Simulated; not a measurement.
# Co2CuO6Na7, r2SCAN: a self-consistent calculation at fixed positions

Program: an electronic-structure code (development build), plane waves with its own PAW datasets. The cell is a known structure type with other elements put in, then strained and with its atoms displaced. It was generated, and needn't be a real material.

## Input

Lengths are in Å, energies in eV and positions fractional. Keys for the starting density, mixing and convergence are left out.

```yaml
crystal:
  lattice:
    - [-0.017165, 4.148159, -0.006531]
    - [5.128693, -2.095353, 0.010835]
    - [0.168726, 0.015233, -10.156877]
  atoms:
    - { symbol: Co, position: [0.583065, 0.182411, 0.754215] }
    - { symbol: Co, position: [0.392557, 0.842411, 0.252789] }
    - { symbol: Cu, position: [0.01085, 0.012205, 0.994202] }
    - { symbol: O, position: [0.671799, 0.342261, 0.596981] }
    - { symbol: O, position: [0.354688, 0.629094, 0.396158] }
    - { symbol: O, position: [0.311225, 0.644083, 0.111149] }
    - { symbol: O, position: [0.706582, 0.382887, 0.889977] }
    - { symbol: Na, position: [0.289483, 0.558601, 0.898822] }
    - { symbol: Na, position: [0.694528, 0.451523, 0.113817] }
    - { symbol: Na, position: [0.52066, 0.018004, 0.508343] }
    - { symbol: Na, position: [0.842096, 0.698799, 0.720515] }
    - { symbol: Na, position: [0.141131, 0.294083, 0.284755] }
    - { symbol: O, position: [0.416096, 0.820865, 0.737668] }
    - { symbol: O, position: [0.611563, 0.18523, 0.261307] }
    - { symbol: Na, position: [0.234372, 0.45578, 0.589656] }
    - { symbol: Na, position: [0.764836, 0.502471, 0.386624] }
kpoints:
  mp_grid: { grid: [5, 4, 2], shift: [0.0, 0.5, 0.5] }
magnetization:
  spin_polarized: false
scf:
  occupations: { method: fermi_dirac, width: 0.1363 }
  lower_state_search: "off"
hamiltonian:
  pseudopotentials: { kind: paw }
  xc: r2scan
basis:
  ecutwfc: 500
```

## Result

- Free energy: -30724.0068 eV per cell, -1920.2504 eV per atom (its zero depends on the PAW datasets)
- Energy extrapolated to zero smearing: -30723.6813 eV per cell
- Valence electrons: 152
- k-points at the start of the run: 20
- Spin: not polarised

Electrons near each atom are the smooth valence density's integral over a sphere (radii in Å: Co 1.39, Cu 1.40, O 0.95, Na 1.40). The spheres may overlap, only waves up to 11 Å⁻¹ are summed, and the values aren't ionic charges.

| Atom | Electrons |
|---|---|
| Co 1 | 17.71 |
| Co 2 | 17.68 |
| Cu 3 | 17.91 |
| O 4 | 5.79 |
| O 5 | 5.74 |
| O 6 | 5.64 |
| O 7 | 5.66 |
| Na 8 | 8.67 |
| Na 9 | 8.69 |
| Na 10 | 8.81 |
| Na 11 | 8.71 |
| Na 12 | 8.81 |
| O 13 | 5.68 |
| O 14 | 5.76 |
| Na 15 | 8.72 |
| Na 16 | 8.83 |

Long-wave Fourier components of the smooth valence density, as its integral over the cell times exp(-iG·r), in electrons:

| h k l | d, Å | Re | Im |
|---|---|---|---|
| 0 0 1 | 10.157 | 4.87 | -0.61 |
| 0 1 0 | 5.119 | -5.60 | -5.01 |
| 0 0 2 | 5.079 | -17.5 | 2.69 |
| 0 1 1 | 4.600 | 19.9 | 3.12 |
| 0 1 -1 | 4.544 | 0.70 | 1.82 |
| 1 -1 0 | 3.856 | -23.9 | -2.37 |
| 1 0 0 | 3.833 | -25.8 | -0.30 |
| 0 1 2 | 3.633 | -0.74 | -2.76 |
| 1 -1 -1 | 3.608 | 7.60 | -3.63 |
| 1 -1 1 | 3.601 | 31.7 | 1.14 |
| 1 0 1 | 3.597 | 4.52 | -2.52 |
| 0 1 -2 | 3.578 | -0.98 | -0.84 |
| 1 0 -1 | 3.576 | 33.8 | -1.12 |
| 0 0 3 | 3.386 | 15.1 | 4.42 |

This state isn't known to be the ground state.
